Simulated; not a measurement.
# N4P10, LDA: a self-consistent calculation at fixed positions

Program: an electronic-structure code (development build), plane waves with its own PAW datasets. The cell is a known structure type with other elements put in, at an estimated volume. It was generated, and needn't be a real material.

## Input

Lengths are in Å, energies in eV and positions fractional. Keys for the starting density, mixing and convergence are left out.

```yaml
crystal:
  lattice:
    - [8.604786, 0.0, 0.0]
    - [0.0, 8.604786, 0.0]
    - [0.0, 0.0, 2.583931]
  atoms:
    - { symbol: "N", position: [0.3197, 0.8197, 0.5] }
    - { symbol: "N", position: [0.1803, 0.3197, 0.5] }
    - { symbol: "N", position: [0.6803, 0.1803, 0.5] }
    - { symbol: "N", position: [0.8197, 0.6803, 0.5] }
    - { symbol: P, position: [0.29368, 0.5603, 0.0] }
    - { symbol: P, position: [0.4397, 0.29368, 0.0] }
    - { symbol: P, position: [0.70632, 0.4397, 0.0] }
    - { symbol: P, position: [0.5603, 0.70632, 0.0] }
    - { symbol: P, position: [0.79368, 0.9397, 0.0] }
    - { symbol: P, position: [0.9397, 0.20632, 0.0] }
    - { symbol: P, position: [0.20632, 0.0603, 0.0] }
    - { symbol: P, position: [0.0603, 0.79368, 0.0] }
    - { symbol: P, position: [0.5, 0.0, 0.0] }
    - { symbol: P, position: [0.0, 0.5, 0.0] }
kpoints:
  mp_grid: { grid: [2, 2, 7], shift: [0.0, 0.0, 0.5] }
magnetization:
  spin_polarized: false
scf:
  occupations: { method: fermi_dirac, width: 0.0157 }
  lower_state_search: "off"
hamiltonian:
  pseudopotentials: { kind: paw }
  xc: lda
basis:
  ecutwfc: 420
```

## Result

- Free energy: -8734.9869 eV per cell, -623.9276 eV per atom (its zero depends on the PAW datasets)
- Energy extrapolated to zero smearing: -8734.9808 eV per cell
- Valence electrons: 70
- k-points at the start of the run: 12
- Spin: not polarised

Electrons near each atom are the smooth valence density's integral over a sphere (radii in Å: N 1.02, P 1.39). The spheres may overlap, only waves up to 11 Å⁻¹ are summed, and the values aren't ionic charges.

| Atom | Electrons |
|---|---|
| N 1 | 4.34 |
| N 2 | 4.34 |
| N 3 | 4.34 |
| N 4 | 4.34 |
| P 5 | 4.25 |
| P 6 | 4.25 |
| P 7 | 4.25 |
| P 8 | 4.25 |
| P 9 | 4.25 |
| P 10 | 4.25 |
| P 11 | 4.25 |
| P 12 | 4.25 |
| P 13 | 4.34 |
| P 14 | 4.34 |

Long-wave Fourier components of the smooth valence density, as its integral over the cell times exp(-iG·r), in electrons:

| h k l | d, Å | Re | Im |
|---|---|---|---|
| 1 1 0 | 6.085 | -3.17 | 0.00 |
| 1 -1 0 | 6.085 | -3.17 | 0.00 |
| 0 2 0 | 4.302 | -6.04 | 0.00 |
| 2 0 0 | 4.302 | -6.04 | 0.00 |
| 1 2 0 | 3.848 | 5.92 | 0.00 |
| 1 -2 0 | 3.848 | -5.92 | 0.00 |
| 2 1 0 | 3.848 | -5.92 | 0.00 |
| 2 -1 0 | 3.848 | 5.92 | 0.00 |
| 2 2 0 | 3.042 | 0.34 | 0.00 |
| 2 -2 0 | 3.042 | 0.34 | 0.00 |
| 1 3 0 | 2.721 | -0.61 | 0.00 |
| 1 -3 0 | 2.721 | -0.61 | 0.00 |
| 3 1 0 | 2.721 | -0.61 | 0.00 |
| 3 -1 0 | 2.721 | -0.61 | 0.00 |

This state isn't known to be the ground state.
